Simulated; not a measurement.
# Pd3Se2Sn2, PBE: a self-consistent calculation at fixed positions

Program: an electronic-structure code (development build), plane waves with its own PAW datasets. The cell is a known structure type with other elements put in, at an estimated volume. It was generated, and needn't be a real material.

## Input

Lengths are in Å, energies in eV and positions fractional. Keys for the starting density, mixing and convergence are left out.

```yaml
crystal:
  lattice:
    - [2.816478, 4.878278, 0.0]
    - [-2.816478, 4.878278, 0.0]
    - [0.0, -3.252182, 4.600868]
  atoms:
    - { symbol: Pd, position: [0.0, 0.0, 0.5], spin: 1, spin_axis: [0.43333, 0.25154, -0.86542] }
    - { symbol: Pd, position: [0.5, 0.0, 0.5], spin: 1, spin_axis: [-0.10246, 0.76159, -0.6399] }
    - { symbol: Pd, position: [0.0, 0.5, 0.5], spin: 1, spin_axis: [0.07433, -0.99618, 0.04573] }
    - { symbol: Se, position: [0.283, 0.283, 0.849] }
    - { symbol: Se, position: [0.717, 0.717, 0.151] }
    - { symbol: Sn, position: [0.5, 0.5, 0.5] }
    - { symbol: Sn, position: [0.0, 0.0, 0.0] }
kpoints:
  mp_grid: { grid: [4, 4, 4], shift: [0.0, 0.0, 0.0] }
magnetization:
  noncollinear: true
  spin_orbit: false
scf:
  occupations: { method: fermi_dirac }
hamiltonian:
  pseudopotentials: { kind: paw }
  xc: pbe
basis:
  ecutwfc: 420
```

## Result

- Free energy: -43906.2231 eV per cell, -6272.3176 eV per atom (its zero depends on the PAW datasets)
- Energy extrapolated to zero smearing: -43906.1775 eV per cell
- Valence electrons: 114
- k-points at the start of the run: 36
- Spin: spinor wavefunctions, with every site's spin moment under 0.01 μB

Electrons near each atom are the smooth valence density's integral over a sphere (radii in Å: Pd 1.40, Se 1.40, Sn 1.40). The spheres may overlap, only waves up to 11 Å⁻¹ are summed, and the values aren't ionic charges.

| Atom | Electrons |
|---|---|
| Pd 1 | 17.77 |
| Pd 2 | 17.77 |
| Pd 3 | 17.77 |
| Se 4 | 15.52 |
| Se 5 | 15.52 |
| Sn 6 | 12.23 |
| Sn 7 | 12.21 |

Long-wave Fourier components of the smooth valence density, as its integral over the cell times exp(-iG·r), in electrons:

| h k l | d, Å | Re | Im |
|---|---|---|---|
| 0 0 1 | 4.601 | -28.8 | 0.00 |
| 0 1 0 | 4.599 | 9.29 | 0.00 |
| 1 0 0 | 4.599 | 9.29 | 0.00 |
| 1 1 -1 | 4.599 | 9.29 | 0.00 |
| 1 1 0 | 3.984 | -17.1 | 0.00 |
| 0 1 -1 | 3.984 | -17.1 | 0.00 |
| 1 0 -1 | 3.984 | -17.1 | 0.00 |
| 0 1 1 | 2.817 | 18.3 | 0.00 |
| 1 0 1 | 2.817 | 18.3 | 0.00 |
| 1 1 -2 | 2.817 | 18.3 | 0.00 |
| 1 -1 0 | 2.817 | 25.0 | 0.00 |
| 1 2 -1 | 2.817 | 25.0 | 0.00 |
| 2 1 -1 | 2.817 | 25.0 | 0.00 |
| 1 1 1 | 2.402 | -6.65 | 0.00 |

This state isn't known to be the ground state.
